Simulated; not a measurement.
# Mn3ZnN, a composed functional: a self-consistent calculation at fixed positions

Program: an electronic-structure code (development build), plane waves with its own PAW datasets. The cell is a slab in vacuum. It was generated, and needn't be a real material.

## Input

Lengths are in Å, energies in eV and positions fractional. Keys for the starting density, mixing and convergence are left out.

```yaml
crystal:
  lattice:
    - [3.965708, 0.0, 0.0]
    - [-0.168147, -3.985597, 0.0]
    - [0.0, 0.0, 12.092649]
  symmetry: { detect: false, time_reversal: true }
  atoms:
    - { symbol: Mn, position: [0.988702, 0.528518, 0.241043], spin: 4.5 }
    - { symbol: Mn, position: [0.519815, 0.493544, 0.087568], spin: -4.5 }
    - { symbol: Mn, position: [0.431875, 0.999435, 0.233251], spin: 4.5 }
    - { symbol: Zn, position: [0.970656, 0.017416, 0.078955] }
    - { symbol: "N", position: [0.480529, 0.521017, 0.242507] }
kpoints:
  mp_grid: { grid: [5, 5, 1], shift: [0.5, 0.5, 0.0] }
magnetization:
  spin_polarized: true
scf:
  occupations: { method: fermi_dirac }
  lower_state_search: standard
hamiltonian:
  pseudopotentials: { kind: paw }
  xc:
    exchange: { pbe: { weight: 1.0, kappa: 0.563, mu: 0.2686 } }
    correlation: { pbesol: 1.0 }
basis:
  ecutwfc: 420
```

## Result

- Free energy: -15467.3382 eV per cell, -3093.4676 eV per atom (its zero depends on the PAW datasets)
- Energy extrapolated to zero smearing: -15467.2598 eV per cell
- Valence electrons: 62
- k-points at the start of the run: 13
- Spin: collinear
- Total spin moment of the cell: about -3.3 μB

Electrons near each atom are the smooth valence density's integral over a sphere (radii in Å: Mn 1.40, Zn 1.40, N 1.02). The spheres may overlap, only waves up to 11 Å⁻¹ are summed, and the values aren't ionic charges. The spin moments are the program's own, from other spheres that don't overlap.

| Atom | Electrons | Spin moment, μB |
|---|---|---|
| Mn 1 | 14.61 | 2.75 |
| Mn 2 | 14.50 | -2.77 |
| Mn 3 | 14.64 | -2.58 |
| Zn 4 | 11.22 | 0.03 |
| N 5 | 5.05 | 0.03 |

Long-wave Fourier components of the smooth valence density, as its integral over the cell times exp(-iG·r), in electrons:

| h k l | d, Å | Re | Im |
|---|---|---|---|
| 0 0 1 | 12.093 | 25.3 | -47.1 |
| 0 0 2 | 6.046 | -19.1 | -25.9 |
| 0 0 3 | 4.031 | -6.69 | 5.56 |
| 0 1 0 | 3.986 | -6.05 | 1.18 |
| 1 0 0 | 3.962 | -5.28 | -1.36 |
| 0 1 1 | 3.785 | 0.67 | 4.19 |
| 0 1 -1 | 3.785 | -3.16 | -6.52 |
| 1 0 1 | 3.765 | -5.20 | 6.76 |
| 1 0 -1 | 3.765 | 0.62 | -2.21 |
| 0 1 2 | 3.328 | 2.55 | -1.58 |
| 0 1 -2 | 3.328 | 4.44 | -4.86 |
| 1 0 2 | 3.314 | 4.04 | 9.24 |
| 1 0 -2 | 3.314 | 0.69 | 2.10 |
| 0 0 4 | 3.023 | 13.3 | -8.91 |

This state isn't known to be the ground state.
